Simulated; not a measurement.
# Hf2Zn3Ni, a composed functional: a self-consistent calculation at fixed positions

Program: an electronic-structure code (development build), plane waves with its own PAW datasets. The cell is a crystal's, with a point defect. It was generated, and needn't be a real material.

## Input

Lengths are in Å, energies in eV and positions fractional. Keys for the starting density, mixing and convergence are left out.

```yaml
crystal:
  lattice:
    - [-0.034264, 3.570104, 3.566987]
    - [3.534075, -0.035756, 3.568479]
    - [3.54712, 3.584641, -0.048801]
  atoms:
    - { symbol: Hf, position: [0.96653, 0.992022, 0.012052] }
    - { symbol: Hf, position: [0.289938, 0.287528, 0.217644] }
    - { symbol: Zn, position: [0.643077, 0.664727, 0.58683] }
    - { symbol: Zn, position: [0.209918, 0.540928, 0.591732] }
    - { symbol: Ni, position: [0.650421, 0.612171, 0.144074] }
    - { symbol: Zn, position: [0.622394, 0.142043, 0.59424] }
kpoints:
  mp_grid: { grid: [4, 4, 4], shift: [0.5, 0.5, 0.5] }
magnetization:
  spin_polarized: false
scf:
  occupations: { method: fermi_dirac, width: 0.0728 }
  lower_state_search: "off"
hamiltonian:
  pseudopotentials: { kind: paw }
  xc: { exchange: { rpbe: 0.21, pbe: 0.79 }, correlation: pbe }
basis:
  ecutwfc: 420
```

## Result

- Free energy: -47248.6942 eV per cell, -7874.7824 eV per atom (its zero depends on the PAW datasets)
- Energy extrapolated to zero smearing: -47248.6482 eV per cell
- Valence electrons: 106
- k-points at the start of the run: 32
- Spin: not polarised

Electrons near each atom are the smooth valence density's integral over a sphere (radii in Å: Hf 1.40, Zn 1.40, Ni 1.38). The spheres may overlap, only waves up to 11 Å⁻¹ are summed, and the values aren't ionic charges.

| Atom | Electrons |
|---|---|
| Hf 1 | 24.05 |
| Hf 2 | 24.10 |
| Zn 3 | 11.76 |
| Zn 4 | 12.00 |
| Ni 5 | 17.88 |
| Zn 6 | 11.97 |

Long-wave Fourier components of the smooth valence density, as its integral over the cell times exp(-iG·r), in electrons:

| h k l | d, Å | Re | Im |
|---|---|---|---|
| 0 0 1 | 4.165 | 9.57 | -18.1 |
| 0 1 0 | 4.144 | -4.34 | -5.75 |
| 1 0 0 | 4.143 | -4.73 | 1.85 |
| 1 1 1 | 4.090 | 9.35 | 5.26 |
| 1 0 1 | 3.595 | 10.0 | 8.23 |
| 1 1 0 | 3.592 | -2.03 | 9.22 |
| 0 1 1 | 3.557 | 5.91 | 7.97 |
| 0 1 -1 | 2.559 | 23.7 | -6.06 |
| 1 0 -1 | 2.545 | 25.1 | -0.73 |
| 1 -1 0 | 2.536 | 38.7 | 6.02 |
| 2 1 1 | 2.523 | 31.7 | -1.10 |
| 1 1 2 | 2.521 | 25.2 | 8.69 |
| 1 2 1 | 2.511 | 31.2 | 2.38 |
| 1 1 -1 | 2.179 | 18.0 | -18.5 |

This state isn't known to be the ground state.
